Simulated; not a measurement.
# Eu2O2I2, a composed functional: a self-consistent calculation at fixed positions

Program: an electronic-structure code (development build), plane waves with its own PAW datasets. The cell is a known structure type with other elements put in, at an estimated volume. It was generated, and needn't be a real material.

## Input

Lengths are in Å, energies in eV and positions fractional. Keys for the starting density, mixing and convergence are left out.

```yaml
crystal:
  lattice:
    - [4.112044, 0.0, 0.0]
    - [0.0, 4.112044, 0.0]
    - [0.0, 0.0, 9.220397]
  atoms:
    - { symbol: Eu, position: [0.0, 0.5, 0.131], spin: 7.0 }
    - { symbol: Eu, position: [0.5, 0.0, 0.869], spin: 7.0 }
    - { symbol: O, position: [0.0, 0.0, 0.0] }
    - { symbol: O, position: [0.5, 0.5, 0.0] }
    - { symbol: I, position: [0.0, 0.5, 0.672] }
    - { symbol: I, position: [0.5, 0.0, 0.328] }
kpoints:
  mp_grid: { grid: [5, 5, 2], shift: [0.5, 0.5, 0.0] }
magnetization:
  spin_polarized: true
scf:
  occupations: { method: gaussian, width: 0.0176 }
hamiltonian:
  pseudopotentials: { kind: paw }
  xc: { exchange: r2scan, correlation: pbesol }
basis:
  ecutwfc: 500
```

## Result

- Free energy: -33806.9609 eV per cell, -5634.4935 eV per atom (its zero depends on the PAW datasets)
- Energy extrapolated to zero smearing: -33806.9606 eV per cell
- Valence electrons: 80
- k-points at the start of the run: 26 (the crystal's symmetry wasn't imposed)
- Spin: collinear
- Total spin moment of the cell: about 12.0 μB

Electrons near each atom are the smooth valence density's integral over a sphere (radii in Å: Eu 1.40, O 0.95, I 1.40). The spheres may overlap, only waves up to 11 Å⁻¹ are summed, and the values aren't ionic charges. The spin moments are the program's own, from other spheres that don't overlap.

| Atom | Electrons | Spin moment, μB |
|---|---|---|
| Eu 1 | 14.60 | 6.09 |
| Eu 2 | 14.60 | 6.09 |
| O 3 | 5.69 | -0.18 |
| O 4 | 5.69 | -0.18 |
| I 5 | 15.14 | -0.07 |
| I 6 | 15.14 | -0.07 |

Long-wave Fourier components of the smooth valence density, as its integral over the cell times exp(-iG·r), in electrons:

| h k l | d, Å | Re | Im |
|---|---|---|---|
| 0 0 1 | 9.220 | 18.0 | 0.00 |
| 0 0 2 | 4.610 | -5.76 | 0.00 |
| 0 1 1 | 3.756 | 0.00 | -4.67 |
| 0 1 -1 | 3.756 | 0.00 | 4.67 |
| 1 0 1 | 3.756 | 0.00 | 4.67 |
| 1 0 -1 | 3.756 | 0.00 | -4.67 |
| 0 0 3 | 3.074 | 14.4 | 0.00 |
| 0 1 2 | 3.069 | 0.00 | 36.6 |
| 0 1 -2 | 3.069 | 0.00 | -36.6 |
| 1 0 2 | 3.069 | 0.00 | -36.6 |
| 1 0 -2 | 3.069 | 0.00 | 36.6 |
| 1 1 0 | 2.908 | -29.2 | 0.00 |
| 1 -1 0 | 2.908 | -29.2 | 0.00 |
| 1 1 1 | 2.773 | 5.40 | 0.00 |

This state isn't known to be the ground state.
